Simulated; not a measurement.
# Bi2Se2Te, PBE: a self-consistent calculation at fixed positions

Program: an electronic-structure code (development build), plane waves with its own PAW datasets. The cell matches entry 9004849 of the Crystallography Open Database, at 1.018 times its volume per atom.

## Input

Lengths are in Å, energies in eV and positions fractional. Keys for the starting density, mixing and convergence are left out.

```yaml
crystal:
  lattice:
    - [4.208635, 0.0, 0.0]
    - [-2.104317, 3.644791, 0.0]
    - [-2.104317, 1.21493, 9.771851]
  atoms:
    - { symbol: Bi, position: [0.39806, 0.60194, 0.19418] }
    - { symbol: Bi, position: [0.60194, 0.39806, 0.80582] }
    - { symbol: Se, position: [0.2116, 0.7884, 0.6348] }
    - { symbol: Se, position: [0.7884, 0.2116, 0.3652] }
    - { symbol: Te, position: [0.0, 0.0, 0.0] }
kpoints:
  mp_grid: { grid: [5, 5, 2], shift: [0.5, 0.5, 0.5] }
magnetization:
  spin_polarized: false
scf:
  occupations: { method: fermi_dirac }
  lower_state_search: "off"
hamiltonian:
  pseudopotentials: { kind: paw }
  xc: pbe
basis:
  ecutwfc: 420
```

## Result

- Free energy: -42712.3477 eV per cell, -8542.4695 eV per atom (its zero depends on the PAW datasets)
- Energy extrapolated to zero smearing: -42712.3468 eV per cell
- Valence electrons: 78
- k-points at the start of the run: 15
- Spin: not polarised

Electrons near each atom are the smooth valence density's integral over a sphere (radii in Å: Bi 1.40, Se 1.40, Te 1.40). The spheres may overlap, only waves up to 11 Å⁻¹ are summed, and the values aren't ionic charges.

| Atom | Electrons |
|---|---|
| Bi 1 | 12.68 |
| Bi 2 | 12.68 |
| Se 3 | 14.82 |
| Se 4 | 14.82 |
| Te 5 | 14.24 |

Long-wave Fourier components of the smooth valence density, as its integral over the cell times exp(-iG·r), in electrons:

| h k l | d, Å | Re | Im |
|---|---|---|---|
| 0 0 1 | 9.772 | 4.24 | 0.00 |
| 0 0 2 | 4.886 | -7.86 | 0.00 |
| 1 -1 -1 | 3.617 | 1.68 | 0.00 |
| 0 1 0 | 3.617 | 1.68 | 0.00 |
| 1 0 0 | 3.617 | 1.68 | 0.00 |
| 0 1 1 | 3.537 | -5.30 | 0.00 |
| 1 -1 0 | 3.537 | -5.31 | 0.00 |
| 1 0 -1 | 3.537 | -5.30 | 0.00 |
| 0 1 -1 | 3.264 | 8.86 | 0.00 |
| 1 -1 -2 | 3.264 | 8.87 | 0.00 |
| 1 0 1 | 3.264 | 8.86 | 0.00 |
| 0 0 3 | 3.257 | 14.2 | 0.00 |
| 0 1 2 | 3.095 | 46.5 | 0.00 |
| 1 -1 1 | 3.095 | 46.5 | 0.00 |

This state isn't known to be the ground state.
